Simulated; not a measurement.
# Rb2Be2F12, r2SCAN: a self-consistent calculation at fixed positions

Program: an electronic-structure code (development build), plane waves with its own PAW datasets. The cell is a known structure type with other elements put in, at an estimated volume. It was generated, and needn't be a real material.

## Input

Lengths are in Å, energies in eV and positions fractional. Keys for the starting density, mixing and convergence are left out.

```yaml
crystal:
  lattice:
    - [3.861723, 5.769817, 0.0]
    - [3.861723, -5.769817, 0.0]
    - [0.0, 0.0, -5.62424]
  atoms:
    - { symbol: Rb, position: [0.25, 0.75, 0.5468] }
    - { symbol: Rb, position: [0.75, 0.25, 0.4532] }
    - { symbol: Be, position: [0.5, 0.0, 0.0] }
    - { symbol: Be, position: [0.0, 0.5, 0.0] }
    - { symbol: F, position: [0.4294, 0.5706, 0.8541] }
    - { symbol: F, position: [0.0706, 0.9294, 0.8541] }
    - { symbol: F, position: [0.5706, 0.4294, 0.1459] }
    - { symbol: F, position: [0.9294, 0.0706, 0.1459] }
    - { symbol: F, position: [0.6855, 0.9263, 0.7524] }
    - { symbol: F, position: [0.8145, 0.5737, 0.7524] }
    - { symbol: F, position: [0.9263, 0.6855, 0.2476] }
    - { symbol: F, position: [0.5737, 0.8145, 0.2476] }
    - { symbol: F, position: [0.3145, 0.0737, 0.2476] }
    - { symbol: F, position: [0.1855, 0.4263, 0.2476] }
    - { symbol: F, position: [0.0737, 0.3145, 0.7524] }
    - { symbol: F, position: [0.4263, 0.1855, 0.7524] }
kpoints:
  mp_grid: { grid: [3, 3, 3], shift: [0.5, 0.5, 0.0] }
magnetization:
  spin_polarized: false
scf:
  occupations: { method: fermi_dirac }
  lower_state_search: "off"
hamiltonian:
  pseudopotentials: { kind: paw }
  xc: r2scan
basis:
  ecutwfc: 500
```

## Result

- Free energy: -16439.6597 eV per cell, -1027.4787 eV per atom (its zero depends on the PAW datasets)
- Energy extrapolated to zero smearing: -16439.1807 eV per cell
- Valence electrons: 106
- k-points at the start of the run: 8
- Spin: not polarised

Electrons near each atom are the smooth valence density's integral over a sphere (radii in Å: Rb 1.40, Be 1.31, F 0.96). The spheres may overlap, only waves up to 11 Å⁻¹ are summed, and the values aren't ionic charges.

| Atom | Electrons |
|---|---|
| Rb 1 | 7.50 |
| Rb 2 | 7.50 |
| Be 3 | 1.02 |
| Be 4 | 1.02 |
| F 5 | 6.37 |
| F 6 | 6.37 |
| F 7 | 6.37 |
| F 8 | 6.37 |
| F 9 | 6.51 |
| F 10 | 6.51 |
| F 11 | 6.51 |
| F 12 | 6.51 |
| F 13 | 6.51 |
| F 14 | 6.51 |
| F 15 | 6.51 |
| F 16 | 6.51 |

Long-wave Fourier components of the smooth valence density, as its integral over the cell times exp(-iG·r), in electrons:

| h k l | d, Å | Re | Im |
|---|---|---|---|
| 1 -1 0 | 5.770 | 3.96 | 0.00 |
| 0 0 1 | 5.624 | 5.33 | 0.00 |
| 0 1 1 | 4.230 | 0.05 | 0.00 |
| 0 1 -1 | 4.230 | -0.05 | 0.00 |
| 1 0 1 | 4.230 | -0.05 | 0.00 |
| 1 0 -1 | 4.230 | 0.05 | 0.00 |
| 1 -1 1 | 4.027 | 19.1 | 0.00 |
| 1 -1 -1 | 4.027 | 19.1 | 0.00 |
| 1 1 0 | 3.862 | -3.50 | 0.00 |
| 2 0 0 | 3.209 | 3.75 | 0.00 |
| 0 2 0 | 3.209 | 3.75 | 0.00 |
| 1 1 1 | 3.183 | 3.57 | 0.00 |
| 1 1 -1 | 3.183 | 3.57 | 0.00 |
| 2 -1 1 | 2.937 | 2.67 | 0.00 |

This state isn't known to be the ground state.
